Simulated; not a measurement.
# Cd6S8Sb2, PBE: a self-consistent calculation at fixed positions

Program: an electronic-structure code (development build), plane waves with its own PAW datasets. The cell is a crystal's, with a point defect. It was generated, and needn't be a real material.

## Input

Lengths are in Å, energies in eV and positions fractional. Keys for the starting density, mixing and convergence are left out.

```yaml
crystal:
  lattice:
    - [6.984085, 0.028163, 0.110959]
    - [0.032391, 8.220681, -0.048605]
    - [0.10615, -0.040428, 6.887147]
  atoms:
    - { symbol: Cd, position: [0.180584, 0.002547, 0.477378] }
    - { symbol: Cd, position: [0.854472, 0.503997, 0.995958] }
    - { symbol: S, position: [0.345933, 0.239497, 0.375841] }
    - { symbol: S, position: [0.676437, 0.250531, 0.855219] }
    - { symbol: S, position: [0.67162, 0.72522, 0.874854] }
    - { symbol: S, position: [0.323279, 0.762478, 0.36033] }
    - { symbol: Sb, position: [0.832733, 0.997603, 0.998132] }
    - { symbol: Sb, position: [0.196508, 0.498659, 0.498221] }
    - { symbol: Cd, position: [0.341138, 0.255415, 0.982637] }
    - { symbol: Cd, position: [0.669501, 0.250304, 0.497281] }
    - { symbol: Cd, position: [0.659246, 0.761779, 0.486531] }
    - { symbol: S, position: [0.344627, 0.757912, 0.981783] }
    - { symbol: Cd, position: [0.843737, 0.994619, 0.360631] }
    - { symbol: S, position: [0.162442, 0.508734, 0.855215] }
    - { symbol: S, position: [0.161205, 0.980089, 0.873314] }
    - { symbol: S, position: [0.881782, 0.509834, 0.36511] }
kpoints:
  mp_grid: { grid: [3, 3, 3], shift: [0.5, 0.5, 0.5] }
magnetization:
  spin_polarized: false
scf:
  occupations: { method: methfessel_paxton, width: 0.0253 }
  lower_state_search: "off"
hamiltonian:
  pseudopotentials: { kind: paw }
  xc: pbe
basis:
  ecutwfc: 420
```

## Result

- Free energy: -69709.2821 eV per cell, -4356.8301 eV per atom (its zero depends on the PAW datasets)
- Energy extrapolated to zero smearing: -69709.2818 eV per cell
- Valence electrons: 198
- k-points at the start of the run: 14
- Spin: not polarised

Electrons near each atom are the smooth valence density's integral over a sphere (radii in Å: Cd 1.40, S 1.32, Sb 1.40). The spheres may overlap, only waves up to 11 Å⁻¹ are summed, and the values aren't ionic charges.

| Atom | Electrons |
|---|---|
| Cd 1 | 18.98 |
| Cd 2 | 18.91 |
| S 3 | 5.46 |
| S 4 | 5.39 |
| S 5 | 5.31 |
| S 6 | 5.40 |
| Sb 7 | 13.16 |
| Sb 8 | 13.16 |
| Cd 9 | 18.67 |
| Cd 10 | 18.85 |
| Cd 11 | 18.82 |
| S 12 | 5.15 |
| Cd 13 | 19.16 |
| S 14 | 5.43 |
| S 15 | 5.30 |
| S 16 | 5.36 |

Long-wave Fourier components of the smooth valence density, as its integral over the cell times exp(-iG·r), in electrons:

| h k l | d, Å | Re | Im |
|---|---|---|---|
| 0 1 0 | 8.220 | 14.4 | -11.2 |
| 1 0 0 | 6.981 | 7.84 | 19.1 |
| 0 0 1 | 6.884 | -21.7 | -11.5 |
| 1 1 0 | 5.343 | -5.88 | 11.8 |
| 0 1 -1 | 5.309 | -23.5 | 3.24 |
| 1 -1 0 | 5.300 | 15.0 | -3.07 |
| 0 1 1 | 5.247 | -17.0 | -24.9 |
| 1 0 1 | 4.981 | 14.1 | -9.40 |
| 1 0 -1 | 4.827 | -1.82 | 4.57 |
| 1 -1 1 | 4.265 | 7.89 | -20.1 |
| 1 1 1 | 4.254 | -14.9 | -4.69 |
| 1 1 -1 | 4.188 | -25.3 | 4.77 |
| 1 -1 -1 | 4.137 | -6.80 | -7.82 |
| 0 2 0 | 4.110 | 14.3 | 3.16 |

This state isn't known to be the ground state.
